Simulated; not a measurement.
# RuS4Cu2Ge, r2SCAN +U with spin-orbit coupling: a self-consistent calculation at fixed positions

Program: an electronic-structure code (development build), plane waves with its own PAW datasets. The cell is a known structure type with other elements put in, then strained and with its atoms displaced. It was generated, and needn't be a real material.

## Input

Lengths are in Å, energies in eV and positions fractional. Keys for the starting density, mixing and convergence are left out.

```yaml
crystal:
  lattice:
    - [0.000774, 5.378809, -0.000139]
    - [5.380516, 0.000774, -1.0e-06]
    - [2.690646, 2.689929, -5.320595]
  atoms:
    - { symbol: Ru, position: [0.969755, 0.989238, 0.014116], spin: 2, spin_axis: [0.00014, 1.0, -3.0e-05] }
    - { symbol: S, position: [0.393322, 0.402125, 0.72894] }
    - { symbol: S, position: [0.590655, 0.103996, 0.248569] }
    - { symbol: S, position: [0.856149, 0.873363, 0.732207] }
    - { symbol: S, position: [0.124586, 0.610728, 0.255436] }
    - { symbol: Cu, position: [0.722135, 0.251694, 0.511781], spin: 1, spin_axis: [0.00014, 1.0, -3.0e-05] }
    - { symbol: Cu, position: [0.264695, 0.77863, 0.50771], spin: 1, spin_axis: [0.00014, 1.0, -3.0e-05] }
    - { symbol: Ge, position: [0.503771, 0.523895, 0.962109] }
kpoints:
  mp_grid: { grid: [4, 4, 4], shift: [0.0, 0.0, 0.5] }
magnetization:
  noncollinear: true
  spin_orbit: true
scf:
  occupations: { method: fermi_dirac }
hamiltonian:
  pseudopotentials: { kind: paw_fr }
  xc: r2scan
  hubbard:
    projectors: all-electron-ortho-atomic
    sites: [{ species: Cu, l: d, u_eff: 6.5 }]
basis:
  ecutwfc: 500
```

## Result

- Free energy: -27065.4218 eV per cell, -3383.1777 eV per atom (its zero depends on the PAW datasets)
- Energy extrapolated to zero smearing: -27065.3845 eV per cell
- Valence electrons: 92
- k-points at the start of the run: 64
- Spin: spinor wavefunctions
- Total spin moment of the cell: about (0.0, 3.6, 0.0) μB

Electrons near each atom are the smooth valence density's integral over a sphere (radii in Å: Ru 1.40, S 1.32, Cu 1.40, Ge 1.40). The spheres may overlap, only waves up to 11 Å⁻¹ are summed, and the values aren't ionic charges. The spin moments are the program's own, under a smooth weight round each atom that overlaps its neighbours', so an atom can show some of a neighbour's spin and they needn't add up to the total.

| Atom | Electrons | Spin moment (x, y, z), μB |
|---|---|---|
| Ru 1 | 14.94 | 0.00, 2.12, 0.00 |
| S 2 | 5.59 | 0.00, 0.11, 0.00 |
| S 3 | 5.68 | 0.00, 0.18, 0.00 |
| S 4 | 5.55 | 0.00, 0.12, 0.00 |
| S 5 | 5.40 | 0.00, 0.16, 0.00 |
| Cu 6 | 18.79 | 0.00, 0.07, 0.00 |
| Cu 7 | 19.04 | 0.00, 0.08, 0.00 |
| Ge 8 | 13.23 | 0.00, 0.04, 0.00 |

Eigenvalues of the Hubbard occupation matrices (spin and orbital together):

- Cu 6 3d: 0.98 0.98 0.98 0.98 0.99 0.99 0.99 0.99 0.99 0.99
- Cu 7 3d: 0.97 0.97 0.98 0.98 0.98 0.99 0.99 0.99 0.99 0.99

Long-wave Fourier components of the smooth valence density, as its integral over the cell times exp(-iG·r), in electrons:

| h k l | d, Å | Re | Im |
|---|---|---|---|
| 0 0 1 | 5.321 | -10.8 | 3.63 |
| 0 1 1 | 4.802 | -1.36 | -1.68 |
| 0 1 0 | 4.802 | 3.74 | 3.07 |
| 1 0 1 | 4.801 | 4.04 | -1.30 |
| 1 0 0 | 4.800 | -4.86 | 2.52 |
| 1 1 1 | 3.804 | -9.25 | 7.38 |
| 1 -1 0 | 3.803 | -9.65 | -0.98 |
| 1 1 2 | 3.095 | 49.7 | -12.1 |
| 1 1 0 | 3.095 | 47.2 | 10.0 |
| 1 -1 1 | 3.094 | 47.4 | 16.9 |
| 1 -1 -1 | 3.094 | 48.1 | -4.20 |
| 0 1 2 | 2.961 | 2.20 | -4.92 |
| 0 1 -1 | 2.961 | -1.83 | 5.49 |
| 1 0 2 | 2.961 | -1.26 | -3.46 |

This state isn't known to be the ground state.
